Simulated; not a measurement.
# B4V2Ti, a composed functional: a self-consistent calculation at fixed positions

Program: an electronic-structure code (development build), plane waves with its own PAW datasets. The cell is a known structure type with other elements put in, at an estimated volume. It was generated, and needn't be a real material.

## Input

Lengths are in Å, energies in eV and positions fractional. Keys for the starting density, mixing and convergence are left out.

```yaml
crystal:
  lattice:
    - [0.0, 0.0, 3.03037632]
    - [3.17661354, 0.0, 0.0]
    - [1.58830727, 6.44868894, -1.51518816]
  atoms:
    - { symbol: B, position: [0.944, 0.556, 0.888] }
    - { symbol: B, position: [0.056, 0.444, 0.112] }
    - { symbol: B, position: [0.375, 0.625, 0.75] }
    - { symbol: B, position: [0.625, 0.375, 0.25] }
    - { symbol: V, position: [0.18, 0.82, 0.36] }
    - { symbol: V, position: [0.82, 0.18, 0.64] }
    - { symbol: Ti, position: [0.5, 0.0, 0.0] }
kpoints:
  mp_grid: { grid: [6, 6, 3], shift: [0.5, 0.5, 0.5] }
magnetization:
  spin_polarized: false
scf:
  occupations: { method: fermi_dirac }
  lower_state_search: "off"
hamiltonian:
  pseudopotentials: { kind: paw }
  xc: { exchange: r2scan, correlation: pbesol }
basis:
  ecutwfc: 500
```

## Result

- Free energy: -8983.2226 eV per cell, -1283.3175 eV per atom (its zero depends on the PAW datasets)
- Energy extrapolated to zero smearing: -8983.1935 eV per cell
- Valence electrons: 50
- k-points at the start of the run: 54
- Spin: not polarised

Electrons near each atom are the smooth valence density's integral over a sphere (radii in Å: B 1.15, V 1.40, Ti 1.40). The spheres may overlap, only waves up to 11 Å⁻¹ are summed, and the values aren't ionic charges.

| Atom | Electrons |
|---|---|
| B 1 | 3.94 |
| B 2 | 3.94 |
| B 3 | 3.35 |
| B 4 | 3.35 |
| V 5 | 12.52 |
| V 6 | 12.52 |
| Ti 7 | 11.81 |

Long-wave Fourier components of the smooth valence density, as its integral over the cell times exp(-iG·r), in electrons:

| h k l | d, Å | Re | Im |
|---|---|---|---|
| 0 0 1 | 6.449 | -0.36 | 0.00 |
| 0 0 2 | 3.224 | 1.83 | 0.00 |
| 0 1 0 | 3.084 | 9.82 | 0.00 |
| 0 1 1 | 3.084 | 9.82 | 0.00 |
| 1 0 0 | 2.950 | 0.49 | 0.00 |
| 1 0 -1 | 2.950 | 0.49 | 0.00 |
| 0 1 2 | 2.555 | -7.42 | 0.00 |
| 0 1 -1 | 2.555 | -7.42 | 0.00 |
| 1 0 1 | 2.477 | -17.3 | 0.00 |
| 1 0 -2 | 2.477 | -17.3 | 0.00 |
| 1 1 0 | 2.193 | 6.95 | 0.00 |
| 1 -1 -1 | 2.193 | 6.96 | 0.00 |
| 0 0 3 | 2.150 | 15.2 | 0.00 |
| 1 1 1 | 2.076 | -13.6 | 0.00 |

This state isn't known to be the ground state.
